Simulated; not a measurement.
# CeNi2Si2, PBE: a self-consistent calculation at fixed positions

Program: an electronic-structure code (development build), plane waves with its own PAW datasets. The cell is a known structure type with other elements put in, at an estimated volume. It was generated, and needn't be a real material.

## Input

Lengths are in Å, energies in eV and positions fractional. Keys for the starting density, mixing and convergence are left out.

```yaml
crystal:
  lattice:
    - [0.0, 3.928799, 0.0]
    - [3.928799, 0.0, 0.0]
    - [1.964399, 1.964399, -5.016611]
  atoms:
    - { symbol: Ce, position: [0.0, 0.0, 0.0] }
    - { symbol: Ni, position: [0.75, 0.25, 0.5] }
    - { symbol: Ni, position: [0.25, 0.75, 0.5] }
    - { symbol: Si, position: [0.375, 0.375, 0.25] }
    - { symbol: Si, position: [0.625, 0.625, 0.75] }
kpoints:
  mp_grid: { grid: [5, 5, 4], shift: [0.0, 0.0, 0.5] }
magnetization:
  spin_polarized: false
scf:
  occupations: { method: fermi_dirac, width: 0.0335 }
  lower_state_search: "off"
hamiltonian:
  pseudopotentials: { kind: paw }
  xc: pbe
basis:
  ecutwfc: 420
```

## Result

- Free energy: -19530.5876 eV per cell, -3906.1175 eV per atom (its zero depends on the PAW datasets)
- Energy extrapolated to zero smearing: -19530.5737 eV per cell
- Valence electrons: 56
- k-points at the start of the run: 30
- Spin: not polarised

Electrons near each atom are the smooth valence density's integral over a sphere (radii in Å: Ce 1.40, Ni 1.38, Si 1.40). The spheres may overlap, only waves up to 11 Å⁻¹ are summed, and the values aren't ionic charges.

| Atom | Electrons |
|---|---|
| Ce 1 | 9.41 |
| Ni 2 | 17.92 |
| Ni 3 | 17.92 |
| Si 4 | 3.72 |
| Si 5 | 3.72 |

Long-wave Fourier components of the smooth valence density, as its integral over the cell times exp(-iG·r), in electrons:

| h k l | d, Å | Re | Im |
|---|---|---|---|
| 0 0 1 | 5.017 | -24.0 | 0.00 |
| 0 1 1 | 3.658 | 3.66 | 0.00 |
| 1 0 1 | 3.658 | 3.66 | 0.00 |
| 0 1 0 | 3.658 | 3.66 | 0.00 |
| 1 0 0 | 3.658 | 3.66 | 0.00 |
| 1 1 1 | 2.778 | -20.7 | 0.00 |
| 1 -1 0 | 2.778 | -20.7 | 0.00 |
| 0 1 2 | 2.547 | 4.07 | 0.00 |
| 0 1 -1 | 2.547 | 4.07 | 0.00 |
| 1 0 2 | 2.547 | 4.07 | 0.00 |
| 1 0 -1 | 2.547 | 4.07 | 0.00 |
| 0 0 2 | 2.508 | 26.5 | 0.00 |
| 1 1 0 | 2.430 | 27.0 | 0.00 |
| 1 1 2 | 2.430 | 27.0 | 0.00 |

This state isn't known to be the ground state.
